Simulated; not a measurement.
# O8Dy2Ir2, r2SCAN: a self-consistent calculation at fixed positions

Program: an electronic-structure code (development build), plane waves with its own PAW datasets. The cell is a known structure type with other elements put in, at an estimated volume. It was generated, and needn't be a real material.

## Input

Lengths are in Å, energies in eV and positions fractional. Keys for the starting density, mixing and convergence are left out.

```yaml
crystal:
  lattice:
    - [-3.544241, 3.544241, 3.132409]
    - [3.544241, -3.544241, 3.132409]
    - [3.544241, 3.544241, -3.132409]
  atoms:
    - { symbol: O, position: [0.509, 0.324, 0.185] }
    - { symbol: O, position: [0.074, 0.389, 0.315] }
    - { symbol: O, position: [0.139, 0.324, 0.815] }
    - { symbol: O, position: [0.074, 0.759, 0.685] }
    - { symbol: O, position: [0.241, 0.926, 0.315] }
    - { symbol: O, position: [0.676, 0.491, 0.815] }
    - { symbol: O, position: [0.611, 0.926, 0.685] }
    - { symbol: O, position: [0.676, 0.861, 0.185] }
    - { symbol: Dy, position: [0.0, 0.0, 0.0] }
    - { symbol: Dy, position: [0.75, 0.25, 0.5] }
    - { symbol: Ir, position: [0.5, 0.5, 0.0] }
    - { symbol: Ir, position: [0.25, 0.75, 0.5] }
kpoints:
  mp_grid: { grid: [4, 4, 4], shift: [0.5, 0.5, 0.5] }
magnetization:
  spin_polarized: false
scf:
  occupations: { method: fermi_dirac }
  lower_state_search: standard
hamiltonian:
  pseudopotentials: { kind: paw }
  xc: r2scan
basis:
  ecutwfc: 500
```

## Result

- Free energy: -49669.1706 eV per cell, -4139.0975 eV per atom (its zero depends on the PAW datasets)
- Energy extrapolated to zero smearing: -49668.8952 eV per cell
- Valence electrons: 122
- k-points at the start of the run: 32 (the crystal's symmetry wasn't imposed)
- Spin: not polarised

Electrons near each atom are the smooth valence density's integral over a sphere (radii in Å: O 0.95, Dy 1.40, Ir 1.40). The spheres may overlap, only waves up to 11 Å⁻¹ are summed, and the values aren't ionic charges.

| Atom | Electrons |
|---|---|
| O 1 | 5.91 |
| O 2 | 5.91 |
| O 3 | 5.91 |
| O 4 | 5.91 |
| O 5 | 5.91 |
| O 6 | 5.91 |
| O 7 | 5.91 |
| O 8 | 5.91 |
| Dy 9 | 17.95 |
| Dy 10 | 17.95 |
| Ir 11 | 18.28 |
| Ir 12 | 18.28 |

Long-wave Fourier components of the smooth valence density, as its integral over the cell times exp(-iG·r), in electrons:

| h k l | d, Å | Re | Im |
|---|---|---|---|
| 0 1 0 | 4.694 | 1.98 | -1.98 |
| 0 1 -1 | 4.694 | 1.97 | 1.97 |
| 1 0 0 | 4.694 | 1.97 | 1.97 |
| 1 0 -1 | 4.694 | 1.98 | -1.98 |
| 1 -1 1 | 3.544 | 56.3 | 0.00 |
| 1 -1 -1 | 3.544 | 56.3 | 0.00 |
| 1 1 -1 | 3.132 | 0.00 | -0.04 |
| 0 1 1 | 2.829 | -4.35 | -4.35 |
| 0 1 -2 | 2.829 | -4.33 | 4.33 |
| 1 0 1 | 2.829 | -4.33 | 4.33 |
| 1 0 -2 | 2.829 | -4.35 | -4.35 |
| 1 -2 0 | 2.829 | -4.35 | 4.35 |
| 1 -2 1 | 2.829 | -4.33 | -4.33 |
| 2 -1 0 | 2.829 | -4.33 | 4.33 |

This state isn't known to be the ground state.
